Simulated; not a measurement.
# F3RbCa, r2SCAN50: a self-consistent calculation at fixed positions

Program: an electronic-structure code (development build), plane waves with its own PAW datasets. The cell is strained, with displaced atoms. It was generated, and needn't be a real material.

## Input

Lengths are in Å, energies in eV and positions fractional. Keys for the starting density, mixing and convergence are left out.

```yaml
crystal:
  lattice:
    - [4.469605, 0.032543, 0.024923]
    - [0.032543, 4.49536, 0.079329]
    - [0.024923, 0.079329, 4.454065]
  atoms:
    - { symbol: F, position: [0.016201, 0.554785, 0.539953] }
    - { symbol: F, position: [0.481289, 0.010801, 0.526915] }
    - { symbol: F, position: [0.535627, 0.528211, 0.048823] }
    - { symbol: Rb, position: [0.96317, 0.999014, 0.005867] }
    - { symbol: Ca, position: [0.509496, 0.468742, 0.487913] }
kpoints:
  mp_grid: { grid: [2, 2, 2], shift: [0, 0, 0] }
magnetization:
  spin_polarized: false
scf:
  occupations: { method: fermi_dirac }
hamiltonian:
  pseudopotentials: { kind: paw }
  xc: r2scan50
basis:
  ecutwfc: 500
```

## Result

The hybrid ran on the mesh above. Its free energy and density were then corrected to a 4×4×4 mesh, by adding the change that an r2SCAN run showed between the two meshes.

- Free energy: -7534.9376 eV per cell, -1506.9875 eV per atom (its zero depends on the PAW datasets)
- Valence electrons: 40
- k-points at the start of the run: 8
- Spin: not polarised

Electrons near each atom are the smooth valence density's integral over a sphere (radii in Å: F 0.96, Rb 1.40, Ca 1.40). The spheres may overlap, only waves up to 11 Å⁻¹ are summed, and the values aren't ionic charges.

| Atom | Electrons |
|---|---|
| F 1 | 6.79 |
| F 2 | 6.80 |
| F 3 | 6.82 |
| Rb 4 | 7.44 |
| Ca 5 | 8.79 |

Long-wave Fourier components of the smooth valence density, as the integral over the cell of the density times exp(-iG·r), in electrons:

| h k l | d, Å | Re | Im |
|---|---|---|---|
| 0 1 0 | 4.493 | -7.09 | 1.56 |
| 1 0 0 | 4.469 | -7.65 | 1.84 |
| 0 0 1 | 4.452 | -7.69 | -0.01 |
| 0 1 1 | 3.220 | 4.30 | 2.27 |
| 1 1 0 | 3.191 | 4.55 | 1.82 |
| 1 0 1 | 3.171 | 5.65 | 5.61 |
| 1 -1 0 | 3.146 | 4.48 | -3.23 |
| 1 0 -1 | 3.137 | 4.15 | 0.68 |
| 0 1 -1 | 3.108 | 4.44 | -0.97 |
| 1 1 1 | 2.635 | 11.5 | -7.73 |
| 1 -1 -1 | 2.590 | 12.8 | 8.04 |
| 1 1 -1 | 2.554 | 13.3 | 0.22 |
| 1 -1 1 | 2.549 | 13.3 | -0.21 |
| 0 2 0 | 2.246 | 18.8 | -3.45 |

This state isn't known to be the ground state.
